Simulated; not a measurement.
# Nd2Cd2, PBE: a self-consistent calculation at fixed positions

Program: an electronic-structure code (development build), plane waves with its own PAW datasets. The cell is a known structure type with other elements put in, at an estimated volume. It was generated, and needn't be a real material.

## Input

Lengths are in Å, energies in eV and positions fractional. Keys for the starting density, mixing and convergence are left out.

```yaml
crystal:
  lattice:
    - [3.77979977, 0.0, 0.0]
    - [0.0, 7.55959954, 0.0]
    - [0.0, 0.0, 3.89062481]
  atoms:
    - { symbol: Nd, position: [0.5, 0.25, 0.5], spin: 3.0 }
    - { symbol: Nd, position: [0.5, 0.75, 0.5], spin: 3.0 }
    - { symbol: Cd, position: [0.0, 0.0, 0.0] }
    - { symbol: Cd, position: [0.0, 0.5, 0.0] }
kpoints:
  mp_grid: { grid: [5, 3, 5], shift: [0.5, 0.0, 0.5] }
magnetization:
  spin_polarized: true
scf:
  occupations: { method: fermi_dirac, width: 0.05 }
hamiltonian:
  pseudopotentials: { kind: paw }
  xc: pbe
basis:
  ecutwfc: 420
```

## Result

- Free energy: -31172.1151 eV per cell, -7793.0288 eV per atom (its zero depends on the PAW datasets)
- Energy extrapolated to zero smearing: -31172.0765 eV per cell
- Valence electrons: 68
- k-points at the start of the run: 38 (the crystal's symmetry wasn't imposed)
- Spin: collinear
- Total spin moment of the cell: about 7.5 μB

Electrons near each atom are the smooth valence density's integral over a sphere (radii in Å: Nd 1.40, Cd 1.40). The spheres may overlap, only waves up to 11 Å⁻¹ are summed, and the values aren't ionic charges. The spin moments are the program's own, from other spheres that don't overlap.

| Atom | Electrons | Spin moment, μB |
|---|---|---|
| Nd 1 | 11.56 | 3.48 |
| Nd 2 | 11.56 | 3.48 |
| Cd 3 | 18.83 | 0.04 |
| Cd 4 | 18.83 | 0.04 |

Long-wave Fourier components of the smooth valence density, as the integral over the cell of the density times exp(-iG·r), in electrons:

| h k l | d, Å | Re | Im |
|---|---|---|---|
| 0 0 1 | 3.891 | 14.0 | 0.00 |
| 0 2 0 | 3.780 | 14.1 | 0.00 |
| 1 0 0 | 3.780 | 14.0 | 0.00 |
| 0 2 1 | 2.711 | 36.4 | 0.00 |
| 0 2 -1 | 2.711 | 36.4 | 0.00 |
| 1 0 1 | 2.711 | 36.4 | 0.00 |
| 1 0 -1 | 2.711 | 36.4 | 0.00 |
| 1 2 0 | 2.673 | 35.9 | 0.00 |
| 1 -2 0 | 2.673 | 35.9 | 0.00 |
| 1 2 1 | 2.203 | 12.3 | 0.00 |
| 1 2 -1 | 2.203 | 12.3 | 0.00 |
| 1 -2 1 | 2.203 | 12.3 | 0.00 |
| 1 -2 -1 | 2.203 | 12.2 | 0.00 |
| 0 0 2 | 1.945 | 23.8 | 0.00 |

This state isn't known to be the ground state. An open f shell has many self-consistent states, and a run often ends in a higher one.
